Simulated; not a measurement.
# Yb2B12, r2SCAN: a self-consistent calculation at fixed positions

Program: an electronic-structure code (development build), plane waves with its own PAW datasets. The cell is a slab in vacuum. It was generated, and needn't be a real material.

## Input

Lengths are in Å, energies in eV and positions fractional. Keys for the starting density, mixing and convergence are left out.

```yaml
crystal:
  lattice:
    - [4.145726, 0.0, 0.0]
    - [0.023789, -4.324777, 0.0]
    - [0.0, 0.0, 24.38364407]
  atoms:
    - { symbol: Yb, position: [0.036958, 0.021858, 0.43702999] }
    - { symbol: Yb, position: [0.088138, 0.980795, 0.62016101] }
    - { symbol: B, position: [0.534078, 0.505416, 0.47314572] }
    - { symbol: B, position: [0.588077, 0.469705, 0.65140567] }
    - { symbol: B, position: [0.497634, 0.203169, 0.35128128] }
    - { symbol: B, position: [0.560478, 0.207713, 0.52652514] }
    - { symbol: B, position: [0.506521, 0.47281, 0.40078833] }
    - { symbol: B, position: [0.538974, 0.487426, 0.58024064] }
    - { symbol: B, position: [0.474365, 0.806492, 0.35365298] }
    - { symbol: B, position: [0.517968, 0.782992, 0.52915303] }
    - { symbol: B, position: [0.203881, 0.494167, 0.35121962] }
    - { symbol: B, position: [0.283371, 0.486265, 0.52540659] }
    - { symbol: B, position: [0.790315, 0.532797, 0.34859433] }
    - { symbol: B, position: [0.817297, 0.487479, 0.53027245] }
kpoints:
  mp_grid: { grid: [4, 4, 1], shift: [0.0, 0.5, 0.0] }
magnetization:
  spin_polarized: false
scf:
  occupations: { method: fermi_dirac, width: 0.0306 }
  lower_state_search: standard
hamiltonian:
  pseudopotentials: { kind: paw }
  xc: r2scan
efield:
  axis: 3
  dipole_correction: true
basis:
  ecutwfc: 500
```

## Result

- Free energy: -29486.0972 eV per cell, -2106.1498 eV per atom (its zero depends on the PAW datasets)
- Energy extrapolated to zero smearing: -29486.0846 eV per cell
- Valence electrons: 84
- k-points at the start of the run: 8
- Spin: not polarised

Electrons near each atom are the smooth valence density's integral over a sphere (radii in Å: Yb 1.40, B 1.15). The spheres may overlap, only waves up to 11 Å⁻¹ are summed, and the values aren't ionic charges.

| Atom | Electrons |
|---|---|
| Yb 1 | 21.87 |
| Yb 2 | 21.84 |
| B 3 | 3.39 |
| B 4 | 2.37 |
| B 5 | 3.19 |
| B 6 | 3.52 |
| B 7 | 3.44 |
| B 8 | 3.54 |
| B 9 | 3.15 |
| B 10 | 3.43 |
| B 11 | 3.20 |
| B 12 | 3.72 |
| B 13 | 3.06 |
| B 14 | 3.48 |

Long-wave Fourier components of the smooth valence density, as its integral over the cell times exp(-iG·r), in electrons:

| h k l | d, Å | Re | Im |
|---|---|---|---|
| 0 0 1 | 24.384 | -67.6 | 1.27 |
| 0 0 2 | 12.192 | 29.2 | -1.11 |
| 0 0 3 | 8.128 | 7.58 | -2.14 |
| 0 0 4 | 6.096 | -24.9 | 9.02 |
| 0 0 5 | 4.877 | 21.2 | -17.1 |
| 0 1 0 | 4.325 | 24.2 | -1.24 |
| 0 1 1 | 4.258 | -22.3 | 7.63 |
| 0 1 -1 | 4.258 | -18.1 | -4.65 |
| 1 0 0 | 4.146 | 20.7 | -11.8 |
| 1 0 1 | 4.087 | -13.8 | 14.0 |
| 1 0 -1 | 4.087 | -21.1 | 4.49 |
| 0 1 2 | 4.076 | 13.0 | -7.78 |
| 0 1 -2 | 4.076 | 5.82 | 3.69 |
| 0 0 6 | 4.064 | -8.07 | 21.2 |

This state isn't known to be the ground state.
